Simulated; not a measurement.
# Fe2Cl2O2, r2SCAN: a self-consistent calculation at fixed positions

Program: an electronic-structure code (development build), plane waves with its own PAW datasets. The cell matches entry 1010645 of the Crystallography Open Database, at 0.986 times its volume per atom.

## Input

Lengths are in Å, energies in eV and positions fractional. Keys for the starting density, mixing and convergence are left out.

```yaml
crystal:
  lattice:
    - [3.73202231, 0.0, 0.0]
    - [0.0, 7.61332551, 0.0]
    - [0.0, 0.0, 3.28417963]
  atoms:
    - { symbol: Fe, position: [0.0, 0.097, 0.5], spin: 4.0 }
    - { symbol: Fe, position: [0.5, 0.903, 0.0], spin: 4.0 }
    - { symbol: Cl, position: [0.0, 0.305, 0.0] }
    - { symbol: Cl, position: [0.5, 0.695, 0.5] }
    - { symbol: O, position: [0.0, 0.917, 0.0] }
    - { symbol: O, position: [0.5, 0.083, 0.5] }
kpoints:
  mp_grid: { grid: [5, 3, 6], shift: [0.5, 0.5, 0.0] }
magnetization:
  spin_polarized: true
scf:
  occupations: { method: fermi_dirac, width: 0.1488 }
hamiltonian:
  pseudopotentials: { kind: paw }
  xc: r2scan
basis:
  ecutwfc: 500
```

## Result

- Free energy: -12278.0716 eV per cell, -2046.3453 eV per atom (its zero depends on the PAW datasets)
- Energy extrapolated to zero smearing: -12277.9796 eV per cell
- Valence electrons: 58
- k-points at the start of the run: 24
- Spin: collinear
- Total spin moment of the cell: about 9.2 μB

Electrons near each atom are the smooth valence density's integral over a sphere (radii in Å: Fe 1.40, Cl 1.28, O 0.95). The spheres may overlap, only waves up to 11 Å⁻¹ are summed, and the values aren't ionic charges. The spin moments are the program's own, from other spheres that don't overlap.

| Atom | Electrons | Spin moment, μB |
|---|---|---|
| Fe 1 | 16.10 | 3.55 |
| Fe 2 | 16.10 | 3.55 |
| Cl 3 | 6.31 | 0.22 |
| Cl 4 | 6.31 | 0.22 |
| O 5 | 5.79 | 0.37 |
| O 6 | 5.79 | 0.37 |

Long-wave Fourier components of the smooth valence density, as its integral over the cell times exp(-iG·r), in electrons:

| h k l | d, Å | Re | Im |
|---|---|---|---|
| 0 1 0 | 7.613 | 30.0 | 0.00 |
| 0 2 0 | 3.807 | 6.55 | 0.00 |
| 1 1 0 | 3.351 | 0.00 | -16.3 |
| 1 -1 0 | 3.351 | 0.00 | 16.3 |
| 0 1 1 | 3.016 | 0.00 | 10.6 |
| 0 1 -1 | 3.016 | 0.00 | 10.6 |
| 1 2 0 | 2.665 | 0.00 | -8.97 |
| 1 -2 0 | 2.665 | 0.00 | 8.97 |
| 0 3 0 | 2.538 | -0.66 | 0.00 |
| 0 2 1 | 2.487 | 0.00 | 28.7 |
| 0 2 -1 | 2.487 | 0.00 | 28.7 |
| 1 0 1 | 2.466 | -7.11 | 0.00 |
| 1 0 -1 | 2.466 | -7.11 | 0.00 |
| 1 1 1 | 2.346 | -10.7 | 0.00 |

This state isn't known to be the ground state.
